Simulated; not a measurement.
# Au2InLu, a composed functional: a self-consistent calculation at fixed positions

Program: an electronic-structure code (development build), plane waves with its own PAW datasets. The cell is strained, with displaced atoms. It was generated, and needn't be a real material.

## Input

Lengths are in Å, energies in eV and positions fractional. Keys for the starting density, mixing and convergence are left out.

```yaml
crystal:
  lattice:
    - [-0.011784, 3.422789, 3.436642]
    - [3.442011, -0.025364, 3.450222]
    - [3.419217, 3.413577, -0.002571]
  atoms:
    - { symbol: Au, position: [0.230572, 0.312179, 0.232023] }
    - { symbol: Au, position: [0.759232, 0.766844, 0.75707] }
    - { symbol: In, position: [0.97413, 0.032747, 0.976177] }
    - { symbol: Lu, position: [0.467981, 0.537673, 0.521879] }
kpoints:
  mp_grid: { grid: [5, 5, 5], shift: [0.0, 0.0, 0.0] }
magnetization:
  spin_polarized: false
scf:
  occupations: { method: tetrahedron }
  lower_state_search: "off"
hamiltonian:
  pseudopotentials: { kind: paw }
  xc: { exchange: r2scan, correlation: pbe }
basis:
  ecutwfc: 500
```

## Result

- Free energy: -46678.9546 eV per cell, -11669.7387 eV per atom (its zero depends on the PAW datasets)
- Valence electrons: 76
- k-points at the start of the run: 63
- Spin: not polarised

Electrons near each atom are the smooth valence density's integral over a sphere (radii in Å: Au 1.40, In 1.40, Lu 1.40). The spheres may overlap, only waves up to 11 Å⁻¹ are summed, and the values aren't ionic charges.

| Atom | Electrons |
|---|---|
| Au 1 | 17.94 |
| Au 2 | 17.95 |
| In 3 | 11.48 |
| Lu 4 | 22.89 |

Long-wave Fourier components of the smooth valence density, as its integral over the cell times exp(-iG·r), in electrons:

| h k l | d, Å | Re | Im |
|---|---|---|---|
| 0 1 0 | 3.993 | -14.0 | 3.72 |
| 1 0 0 | 3.972 | -7.55 | -2.36 |
| 0 0 1 | 3.958 | -8.06 | 4.17 |
| 1 1 1 | 3.954 | -10.9 | 4.51 |
| 1 1 0 | 3.445 | 1.33 | 4.63 |
| 0 1 1 | 3.436 | 0.05 | -1.69 |
| 1 0 1 | 3.431 | 0.68 | 2.05 |
| 1 -1 0 | 2.440 | 36.9 | 13.6 |
| 1 2 1 | 2.437 | 36.8 | -14.4 |
| 0 1 -1 | 2.437 | 38.2 | -8.73 |
| 1 0 -1 | 2.429 | 38.8 | 4.94 |
| 2 1 1 | 2.425 | 39.1 | -0.76 |
| 1 1 2 | 2.416 | 38.3 | -5.71 |
| 1 2 0 | 2.082 | -5.15 | 0.96 |

This state isn't known to be the ground state.
